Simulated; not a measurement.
# SbRhMn, a composed functional: a self-consistent calculation at fixed positions

Program: an electronic-structure code (development build), plane waves with its own PAW datasets. The cell matches entry 1538780 of the Crystallography Open Database, at 0.989 times its volume per atom.

## Input

Lengths are in Å, energies in eV and positions fractional. Keys for the starting density, mixing and convergence are left out.

```yaml
crystal:
  lattice:
    - [0.0, 3.06141, 3.06141]
    - [3.06141, 0.0, 3.06141]
    - [3.06141, 3.06141, 0.0]
  atoms:
    - { symbol: Sb, position: [0.0, 0.0, 0.0] }
    - { symbol: Rh, position: [0.25, 0.25, 0.25] }
    - { symbol: Mn, position: [0.5, 0.5, 0.5] }
kpoints:
  mp_grid: { grid: [3, 3, 3], shift: [0, 0, 0] }
magnetization:
  spin_polarized: false
scf:
  occupations: { method: fermi_dirac, width: 0.0135 }
hamiltonian:
  pseudopotentials: { kind: paw }
  xc: { exchange: pbesol, correlation: pbesol, exx: { coeff: 0.441 } }
basis:
  ecutwfc: 420
```

## Result

The hybrid ran on the mesh above. Its free energy and density were then corrected to a 5×5×5 mesh, by adding the change that a PBEsol run showed between the two meshes.

- Free energy: -16704.8043 eV per cell, -5568.2681 eV per atom (its zero depends on the PAW datasets)
- Valence electrons: 47
- k-points at the start of the run: 4
- Spin: not polarised

Electrons near each atom are the smooth valence density's integral over a sphere (radii in Å: Sb 1.40, Rh 1.40, Mn 1.40). The spheres may overlap, only waves up to 11 Å⁻¹ are summed, and the values aren't ionic charges.

| Atom | Electrons |
|---|---|
| Sb 1 | 13.15 |
| Rh 2 | 16.59 |
| Mn 3 | 14.17 |

Long-wave Fourier components of the smooth valence density, as its integral over the cell times exp(-iG·r), in electrons:

| h k l | d, Å | Re | Im |
|---|---|---|---|
| 0 0 1 | 3.535 | -1.32 | -12.2 |
| 0 1 0 | 3.535 | -1.32 | -12.2 |
| 1 0 0 | 3.535 | -1.32 | -12.2 |
| 1 1 1 | 3.535 | -1.32 | 12.2 |
| 0 1 1 | 3.061 | 8.50 | 0.00 |
| 1 0 1 | 3.061 | 8.50 | 0.00 |
| 1 1 0 | 3.061 | 8.50 | 0.00 |
| 0 1 -1 | 2.165 | 21.9 | 0.00 |
| 1 0 -1 | 2.165 | 21.9 | 0.00 |
| 1 1 2 | 2.165 | 21.9 | 0.00 |
| 1 2 1 | 2.165 | 21.9 | 0.00 |
| 1 -1 0 | 2.165 | 21.9 | 0.00 |
| 2 1 1 | 2.165 | 21.9 | 0.00 |
| 0 1 2 | 1.846 | -1.60 | 5.68 |

This state isn't known to be the ground state.
